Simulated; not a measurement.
# Tl2Ti2P2S10, PBE: a self-consistent calculation at fixed positions

Program: an electronic-structure code (development build), plane waves with its own PAW datasets. The cell is a slab in vacuum. It was generated, and needn't be a real material.

## Input

Lengths are in Å, energies in eV and positions fractional. Keys for the starting density, mixing and convergence are left out.

```yaml
crystal:
  lattice:
    - [6.764817, 0.0, 0.0]
    - [-1.902212, 9.796272, 0.0]
    - [0.0, 0.0, 13.73278]
  atoms:
    - { symbol: Tl, position: [0.379147, 0.770068, 0.286851] }
    - { symbol: Tl, position: [0.729177, 0.539302, 0.119342] }
    - { symbol: Ti, position: [0.325854, 0.167299, 0.200756] }
    - { symbol: Ti, position: [0.735096, 0.160104, 0.188651] }
    - { symbol: P, position: [0.146849, 0.409268, 0.169525] }
    - { symbol: P, position: [0.950113, 0.910646, 0.206271] }
    - { symbol: S, position: [0.097485, 0.26861, 0.084588] }
    - { symbol: S, position: [0.011449, 0.070323, 0.298153] }
    - { symbol: S, position: [0.574121, 0.201113, 0.074563] }
    - { symbol: S, position: [0.53944, 0.119021, 0.326633] }
    - { symbol: S, position: [0.375673, 0.391302, 0.256487] }
    - { symbol: S, position: [0.711051, 0.931419, 0.127478] }
    - { symbol: S, position: [0.197251, 0.929633, 0.139854] }
    - { symbol: S, position: [0.904718, 0.377905, 0.263139] }
    - { symbol: S, position: [0.199233, 0.579311, 0.107242] }
    - { symbol: S, position: [0.861301, 0.735176, 0.289207] }
kpoints:
  mp_grid: { grid: [3, 2, 1], shift: [0.0, 0.0, 0.0] }
magnetization:
  spin_polarized: false
scf:
  occupations: { method: fermi_dirac }
  lower_state_search: "off"
hamiltonian:
  pseudopotentials: { kind: paw }
  xc: pbe
basis:
  ecutwfc: 420
```

## Result

- Free energy: -38427.7168 eV per cell, -2401.7323 eV per atom (its zero depends on the PAW datasets)
- Energy extrapolated to zero smearing: -38427.7031 eV per cell
- Valence electrons: 120
- k-points at the start of the run: 4
- Spin: not polarised

Electrons near each atom are the smooth valence density's integral over a sphere (radii in Å: Tl 1.40, Ti 1.40, P 1.39, S 1.32). The spheres may overlap, only waves up to 11 Å⁻¹ are summed, and the values aren't ionic charges.

| Atom | Electrons |
|---|---|
| Tl 1 | 11.12 |
| Tl 2 | 11.16 |
| Ti 3 | 11.11 |
| Ti 4 | 11.51 |
| P 5 | 6.54 |
| P 6 | 6.04 |
| S 7 | 5.78 |
| S 8 | 5.52 |
| S 9 | 5.59 |
| S 10 | 5.31 |
| S 11 | 5.58 |
| S 12 | 5.55 |
| S 13 | 5.67 |
| S 14 | 5.48 |
| S 15 | 5.61 |
| S 16 | 5.35 |

Long-wave Fourier components of the smooth valence density, as its integral over the cell times exp(-iG·r), in electrons:

| h k l | d, Å | Re | Im |
|---|---|---|---|
| 0 0 1 | 13.733 | 33.5 | -96.6 |
| 0 1 0 | 9.796 | 7.94 | -15.9 |
| 0 1 1 | 7.975 | -16.1 | -18.9 |
| 0 1 -1 | 7.975 | 7.08 | -1.03 |
| 0 0 2 | 6.866 | -47.4 | -38.1 |
| 1 0 0 | 6.641 | -3.46 | 1.37 |
| 1 -1 0 | 6.059 | -5.18 | -3.03 |
| 1 0 1 | 5.979 | 1.31 | 7.16 |
| 1 0 -1 | 5.979 | 2.03 | 1.15 |
| 0 1 2 | 5.623 | -23.2 | 8.41 |
| 0 1 -2 | 5.623 | 2.75 | -0.20 |
| 1 -1 1 | 5.544 | -1.53 | 0.47 |
| 1 -1 -1 | 5.544 | 2.15 | -7.10 |
| 1 1 0 | 5.066 | -2.15 | 1.43 |

This state isn't known to be the ground state.
